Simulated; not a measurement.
# Lu2Ge8, PBE: a self-consistent calculation at fixed positions

Program: an electronic-structure code (development build), plane waves with its own PAW datasets. The cell is a known structure type with other elements put in, then strained and with its atoms displaced. It was generated, and needn't be a real material.

## Input

Lengths are in Å, energies in eV and positions fractional. Keys for the starting density, mixing and convergence are left out.

```yaml
crystal:
  lattice:
    - [6.297069, -0.090537, 0.006617]
    - [-3.226942, 5.359885, 0.052295]
    - [0.006147, 0.059647, 6.003322]
  atoms:
    - { symbol: Lu, position: [0.342022, 0.671118, 0.743945] }
    - { symbol: Lu, position: [0.665751, 0.321296, 0.250462] }
    - { symbol: Ge, position: [0.17322, 0.374662, 0.256416] }
    - { symbol: Ge, position: [0.812221, 0.194481, 0.747194] }
    - { symbol: Ge, position: [0.628635, 0.824035, 0.24772] }
    - { symbol: Ge, position: [0.810945, 0.615377, 0.755158] }
    - { symbol: Ge, position: [0.185036, 0.808876, 0.268411] }
    - { symbol: Ge, position: [0.393286, 0.196099, 0.743556] }
    - { symbol: Ge, position: [0.989871, 0.978866, 0.016718] }
    - { symbol: Ge, position: [0.010986, 0.001108, 0.494073] }
kpoints:
  mp_grid: { grid: [4, 4, 3], shift: [0.5, 0.5, 0.5] }
magnetization:
  spin_polarized: false
scf:
  occupations: { method: fermi_dirac }
  lower_state_search: "off"
hamiltonian:
  pseudopotentials: { kind: paw }
  xc: pbe
basis:
  ecutwfc: 420
```

## Result

- Free energy: -63823.4382 eV per cell, -6382.3438 eV per atom (its zero depends on the PAW datasets)
- Energy extrapolated to zero smearing: -63823.3714 eV per cell
- Valence electrons: 162
- k-points at the start of the run: 24
- Spin: not polarised

Electrons near each atom are the smooth valence density's integral over a sphere (radii in Å: Lu 1.40, Ge 1.40). The spheres may overlap, only waves up to 11 Å⁻¹ are summed, and the values aren't ionic charges.

| Atom | Electrons |
|---|---|
| Lu 1 | 22.73 |
| Lu 2 | 22.75 |
| Ge 3 | 13.01 |
| Ge 4 | 13.01 |
| Ge 5 | 13.08 |
| Ge 6 | 13.10 |
| Ge 7 | 13.08 |
| Ge 8 | 13.05 |
| Ge 9 | 13.20 |
| Ge 10 | 13.26 |

Long-wave Fourier components of the smooth valence density, as its integral over the cell times exp(-iG·r), in electrons:

| h k l | d, Å | Re | Im |
|---|---|---|---|
| 0 0 1 | 6.002 | -3.07 | -1.73 |
| 1 -1 0 | 5.486 | -0.03 | -0.76 |
| 1 0 0 | 5.348 | 3.27 | 2.33 |
| 0 1 0 | 5.312 | 4.96 | -0.20 |
| 1 -1 -1 | 4.067 | 8.25 | -0.13 |
| 1 -1 1 | 4.033 | -5.63 | -0.10 |
| 0 1 1 | 4.019 | -9.30 | -3.35 |
| 1 0 1 | 4.018 | 7.86 | -0.39 |
| 1 0 -1 | 3.969 | -7.87 | 8.71 |
| 0 1 -1 | 3.938 | 8.57 | 5.37 |
| 2 -1 0 | 3.147 | 38.7 | -1.78 |
| 1 -2 0 | 3.126 | 38.7 | -4.23 |
| 1 1 0 | 3.049 | 37.3 | 1.98 |
| 0 0 2 | 3.001 | -72.7 | -0.29 |

This state isn't known to be the ground state.
